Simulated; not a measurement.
# Si2S2Zr2, a composed functional: a self-consistent calculation at fixed positions

Program: an electronic-structure code (development build), plane waves with its own PAW datasets. The cell is a known structure type with other elements put in, at an estimated volume. It was generated, and needn't be a real material.

## Input

Lengths are in Å, energies in eV and positions fractional. Keys for the starting density, mixing and convergence are left out.

```yaml
crystal:
  lattice:
    - [3.490515, 0.0, 0.0]
    - [0.0, 3.490515, 0.0]
    - [0.0, 0.0, 7.93299]
  atoms:
    - { symbol: Si, position: [0.0, 0.0, 0.0] }
    - { symbol: Si, position: [0.5, 0.5, 0.0] }
    - { symbol: S, position: [0.0, 0.5, 0.615] }
    - { symbol: S, position: [0.5, 0.0, 0.385] }
    - { symbol: Zr, position: [0.0, 0.5, 0.269] }
    - { symbol: Zr, position: [0.5, 0.0, 0.731] }
kpoints:
  mp_grid: { grid: [5, 5, 3], shift: [0.5, 0.5, 0.0] }
magnetization:
  spin_polarized: false
scf:
  occupations: { method: fermi_dirac, width: 0.1281 }
  lower_state_search: "off"
hamiltonian:
  pseudopotentials: { kind: paw }
  xc: { exchange: r2scan, correlation: pbe }
basis:
  ecutwfc: 500
```

## Result

- Free energy: -11487.5209 eV per cell, -1914.5868 eV per atom (its zero depends on the PAW datasets)
- Energy extrapolated to zero smearing: -11487.4843 eV per cell
- Valence electrons: 44
- k-points at the start of the run: 12
- Spin: not polarised

Electrons near each atom are the smooth valence density's integral over a sphere (radii in Å: Si 1.40, S 1.32, Zr 1.40). The spheres may overlap, only waves up to 11 Å⁻¹ are summed, and the values aren't ionic charges.

| Atom | Electrons |
|---|---|
| Si 1 | 3.79 |
| Si 2 | 3.79 |
| S 3 | 5.60 |
| S 4 | 5.60 |
| Zr 5 | 10.14 |
| Zr 6 | 10.14 |

Long-wave Fourier components of the smooth valence density, as its integral over the cell times exp(-iG·r), in electrons:

| h k l | d, Å | Re | Im |
|---|---|---|---|
| 0 0 1 | 7.933 | -3.79 | 0.00 |
| 0 0 2 | 3.966 | -10.2 | 0.00 |
| 0 1 1 | 3.195 | 0.00 | 8.70 |
| 0 1 -1 | 3.195 | 0.00 | -8.70 |
| 1 0 1 | 3.195 | 0.00 | -8.70 |
| 1 0 -1 | 3.195 | 0.00 | 8.70 |
| 0 0 3 | 2.644 | 7.01 | 0.00 |
| 0 1 2 | 2.620 | 0.00 | 1.81 |
| 0 1 -2 | 2.620 | 0.00 | -1.81 |
| 1 0 2 | 2.620 | 0.00 | -1.81 |
| 1 0 -2 | 2.620 | 0.00 | 1.81 |
| 1 1 0 | 2.468 | -11.5 | 0.00 |
| 1 -1 0 | 2.468 | -11.5 | 0.00 |
| 1 1 1 | 2.357 | 4.13 | 0.00 |

This state isn't known to be the ground state.
